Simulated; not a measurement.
# La3Mg3Tl3, PBEsol: a self-consistent calculation at fixed positions

Program: an electronic-structure code (development build), plane waves with its own PAW datasets. The cell is a slab in vacuum. It was generated, and needn't be a real material.

## Input

Lengths are in Å, energies in eV and positions fractional. Keys for the starting density, mixing and convergence are left out.

```yaml
crystal:
  lattice:
    - [9.378763, 0.0, 0.0]
    - [3.261304, 6.996346, 0.0]
    - [0.0, 0.0, 20.4744965]
  atoms:
    - { symbol: La, position: [0.216788, 0.316253, 0.52798518] }
    - { symbol: La, position: [0.528771, 0.516652, 0.4365193] }
    - { symbol: La, position: [0.596437, 0.960008, 0.42842286] }
    - { symbol: Mg, position: [0.063362, 0.724601, 0.41515062] }
    - { symbol: Mg, position: [0.899342, 0.201605, 0.47629805] }
    - { symbol: Mg, position: [0.558156, 0.864075, 0.58484938] }
    - { symbol: Tl, position: [0.204633, 0.965791, 0.52436933] }
    - { symbol: Tl, position: [0.784879, 0.56235, 0.50512804] }
    - { symbol: Tl, position: [0.58392, 0.191249, 0.54896861] }
kpoints:
  mp_grid: { grid: [2, 3, 1], shift: [0.0, 0.5, 0.0] }
magnetization:
  spin_polarized: false
scf:
  occupations: { method: fermi_dirac }
  lower_state_search: "off"
hamiltonian:
  pseudopotentials: { kind: paw }
  xc: pbesol
efield:
  axis: 3
  dipole_correction: true
basis:
  ecutwfc: 420
```

## Result

- Free energy: -58100.1562 eV per cell, -6455.5729 eV per atom (its zero depends on the PAW datasets)
- Energy extrapolated to zero smearing: -58099.9606 eV per cell
- Valence electrons: 102
- k-points at the start of the run: 4
- Spin: not polarised

Electrons near each atom are the smooth valence density's integral over a sphere (radii in Å: La 1.40, Mg 1.40, Tl 1.40). The spheres may overlap, only waves up to 11 Å⁻¹ are summed, and the values aren't ionic charges.

| Atom | Electrons |
|---|---|
| La 1 | 8.23 |
| La 2 | 8.20 |
| La 3 | 8.19 |
| Mg 4 | 8.67 |
| Mg 5 | 8.90 |
| Mg 6 | 8.80 |
| Tl 7 | 11.38 |
| Tl 8 | 11.46 |
| Tl 9 | 11.40 |

Long-wave Fourier components of the smooth valence density, as the integral over the cell of the density times exp(-iG·r), in electrons:

| h k l | d, Å | Re | Im |
|---|---|---|---|
| 0 0 1 | 20.474 | -94.6 | -2.12 |
| 0 0 2 | 10.237 | 74.9 | 2.66 |
| 1 0 0 | 8.501 | -11.8 | 9.32 |
| 1 0 1 | 7.851 | 11.0 | -14.0 |
| 1 0 -1 | 7.851 | 8.51 | -3.19 |
| 1 1 0 | 7.060 | -6.10 | -6.64 |
| 0 1 0 | 6.996 | 8.29 | -1.75 |
| 0 0 3 | 6.825 | -49.2 | -1.06 |
| 1 1 1 | 6.675 | 9.35 | 1.63 |
| 1 1 -1 | 6.675 | 0.89 | 13.7 |
| 0 1 1 | 6.620 | -2.08 | 8.42 |
| 0 1 -1 | 6.620 | -12.3 | -1.70 |
| 1 0 2 | 6.540 | -7.03 | 16.0 |
| 1 0 -2 | 6.540 | -1.76 | -2.70 |

This state isn't known to be the ground state.
